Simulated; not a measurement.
# Na15Te8, a composed functional: a self-consistent calculation at fixed positions

Program: an electronic-structure code (development build), plane waves with its own PAW datasets. The cell is a crystal's, with a point defect. It was generated, and needn't be a real material.

## Input

Lengths are in Å, energies in eV and positions fractional. Keys for the starting density, mixing and convergence are left out.

```yaml
crystal:
  lattice:
    - [-7.24455, -0.025631, -0.106756]
    - [-3.43651, 7.416331, 10.714963]
    - [3.594528, 7.409544, -3.514457]
  atoms:
    - { symbol: Na, position: [0.690086, 0.187548, 0.06887] }
    - { symbol: Na, position: [0.194777, 0.690107, 0.568888] }
    - { symbol: Na, position: [0.438696, 0.933572, 0.306807] }
    - { symbol: Na, position: [0.314693, 0.308364, 0.429405] }
    - { symbol: Na, position: [0.931084, 0.437161, 0.812764] }
    - { symbol: Na, position: [0.811851, 0.81296, 0.931365] }
    - { symbol: Na, position: [0.066164, 0.063258, 0.68724] }
    - { symbol: Na, position: [0.058627, 0.565328, 0.185729] }
    - { symbol: Na, position: [0.935113, 0.938441, 0.316029] }
    - { symbol: Na, position: [0.567283, 0.063704, 0.683597] }
    - { symbol: Na, position: [0.176341, 0.18492, 0.069911] }
    - { symbol: Na, position: [0.809239, 0.30986, 0.440658] }
    - { symbol: Na, position: [0.439692, 0.435742, 0.809349] }
    - { symbol: Na, position: [0.680525, 0.686825, 0.553179] }
    - { symbol: Na, position: [0.292548, 0.816224, 0.929634] }
    - { symbol: Te, position: [0.991145, 0.004583, 0.991759] }
    - { symbol: Te, position: [0.507434, 0.499377, 0.499978] }
    - { symbol: Te, position: [0.750047, 0.748866, 0.246236] }
    - { symbol: Te, position: [0.621215, 0.124612, 0.381815] }
    - { symbol: Te, position: [0.250918, 0.246355, 0.756709] }
    - { symbol: Te, position: [0.872124, 0.374371, 0.128284] }
    - { symbol: Te, position: [0.132626, 0.624083, 0.884065] }
    - { symbol: Te, position: [0.374995, 0.871336, 0.623432] }
kpoints:
  mp_grid: { grid: [3, 2, 3], shift: [0.0, 0.5, 0.5] }
magnetization:
  spin_polarized: false
scf:
  occupations: { method: gaussian, width: 0.1369 }
  lower_state_search: "off"
hamiltonian:
  pseudopotentials: { kind: paw }
  xc:
    exchange: { pbe: { weight: 1.0, kappa: 0.585, mu: 0.1267 } }
    correlation: pbe
basis:
  ecutwfc: 420
```

## Result

- Free energy: -77263.3608 eV per cell, -3359.2766 eV per atom (its zero depends on the PAW datasets)
- Energy extrapolated to zero smearing: -77263.2984 eV per cell
- Valence electrons: 263
- k-points at the start of the run: 9
- Spin: not polarised

Electrons near each atom are the smooth valence density's integral over a sphere (radii in Å: Na 1.40, Te 1.40). The spheres may overlap, only waves up to 11 Å⁻¹ are summed, and the values aren't ionic charges.

| Atom | Electrons |
|---|---|
| Na 1 | 8.26 |
| Na 2 | 8.26 |
| Na 3 | 8.25 |
| Na 4 | 8.25 |
| Na 5 | 8.25 |
| Na 6 | 8.25 |
| Na 7 | 8.26 |
| Na 8 | 8.24 |
| Na 9 | 8.25 |
| Na 10 | 8.27 |
| Na 11 | 8.27 |
| Na 12 | 8.25 |
| Na 13 | 8.24 |
| Na 14 | 8.25 |
| Na 15 | 8.25 |
| Te 16 | 14.17 |
| Te 17 | 14.13 |
| Te 18 | 14.13 |
| Te 19 | 14.18 |
| Te 20 | 14.16 |
| Te 21 | 14.14 |
| Te 22 | 14.13 |
| Te 23 | 14.17 |

Long-wave Fourier components of the smooth valence density, as its integral over the cell times exp(-iG·r), in electrons:

| h k l | d, Å | Re | Im |
|---|---|---|---|
| 0 1 0 | 12.922 | 8.80 | -3.72 |
| 0 0 1 | 8.114 | -3.09 | 7.63 |
| 0 1 1 | 7.405 | -1.16 | -6.61 |
| 1 0 -1 | 6.524 | 8.16 | 4.15 |
| 1 1 0 | 6.488 | -2.64 | 4.42 |
| 0 2 0 | 6.461 | -7.16 | 3.95 |
| 0 1 -1 | 6.439 | 5.29 | 4.12 |
| 1 0 0 | 6.377 | 7.00 | -1.55 |
| 1 1 -1 | 6.250 | -7.24 | -4.45 |
| 0 2 1 | 5.483 | 3.05 | 7.45 |
| 1 -1 -1 | 5.474 | -2.54 | -6.32 |
| 1 2 0 | 5.353 | 2.09 | -5.39 |
| 1 -1 0 | 5.171 | -7.74 | -0.22 |
| 1 2 -1 | 5.020 | 7.73 | -2.74 |

This state isn't known to be the ground state.
